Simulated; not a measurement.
# Gd2Ge6, revPBE: a self-consistent calculation at fixed positions

Program: an electronic-structure code (development build), plane waves with its own PAW datasets. The cell is a known structure type with other elements put in, at an estimated volume. It was generated, and needn't be a real material.

## Input

Lengths are in Å, energies in eV and positions fractional. Keys for the starting density, mixing and convergence are left out.

```yaml
crystal:
  lattice:
    - [4.099437, 0.0, 0.0]
    - [2.049719, -10.507217, 0.0]
    - [0.0, 0.0, -3.97469]
  atoms:
    - { symbol: Gd, position: [0.4161, 0.1678, 0.75] }
    - { symbol: Gd, position: [0.5839, 0.8322, 0.25] }
    - { symbol: Ge, position: [0.0375, 0.925, 0.75] }
    - { symbol: Ge, position: [0.9625, 0.075, 0.25] }
    - { symbol: Ge, position: [0.8044, 0.3912, 0.75] }
    - { symbol: Ge, position: [0.1956, 0.6088, 0.25] }
    - { symbol: Ge, position: [0.697, 0.606, 0.75] }
    - { symbol: Ge, position: [0.303, 0.394, 0.25] }
kpoints:
  mp_grid: { grid: [5, 2, 5], shift: [0.0, 0.0, 0.0] }
magnetization:
  spin_polarized: false
scf:
  occupations: { method: fermi_dirac }
  lower_state_search: "off"
hamiltonian:
  pseudopotentials: { kind: paw }
  xc: revpbe
basis:
  ecutwfc: 420
```

## Result

- Free energy: -44462.9904 eV per cell, -5557.8738 eV per atom (its zero depends on the PAW datasets)
- Energy extrapolated to zero smearing: -44462.1498 eV per cell
- Valence electrons: 120
- k-points at the start of the run: 18
- Spin: not polarised

Electrons near each atom are the smooth valence density's integral over a sphere (radii in Å: Gd 1.40, Ge 1.40). The spheres may overlap, only waves up to 11 Å⁻¹ are summed, and the values aren't ionic charges.

| Atom | Electrons |
|---|---|
| Gd 1 | 15.88 |
| Gd 2 | 15.88 |
| Ge 3 | 13.02 |
| Ge 4 | 13.02 |
| Ge 5 | 12.95 |
| Ge 6 | 12.95 |
| Ge 7 | 12.93 |
| Ge 8 | 12.93 |

Long-wave Fourier components of the smooth valence density, as its integral over the cell times exp(-iG·r), in electrons:

| h k l | d, Å | Re | Im |
|---|---|---|---|
| 0 1 0 | 10.507 | -1.21 | 0.00 |
| 0 2 0 | 5.254 | 9.84 | 0.00 |
| 1 0 0 | 4.024 | -0.50 | 0.00 |
| 1 1 0 | 4.024 | -0.50 | 0.00 |
| 0 1 1 | 3.718 | 11.9 | 0.00 |
| 0 1 -1 | 3.718 | -11.9 | 0.00 |
| 1 -1 0 | 3.538 | 16.0 | 0.00 |
| 1 2 0 | 3.538 | 16.0 | 0.00 |
| 0 3 0 | 3.502 | -1.98 | 0.00 |
| 0 2 1 | 3.170 | 2.44 | 0.00 |
| 0 2 -1 | 3.170 | -2.44 | 0.00 |
| 1 3 0 | 2.935 | 25.2 | 0.00 |
| 1 -2 0 | 2.935 | 25.2 | 0.00 |
| 1 0 1 | 2.828 | -20.8 | 0.00 |

This state isn't known to be the ground state.
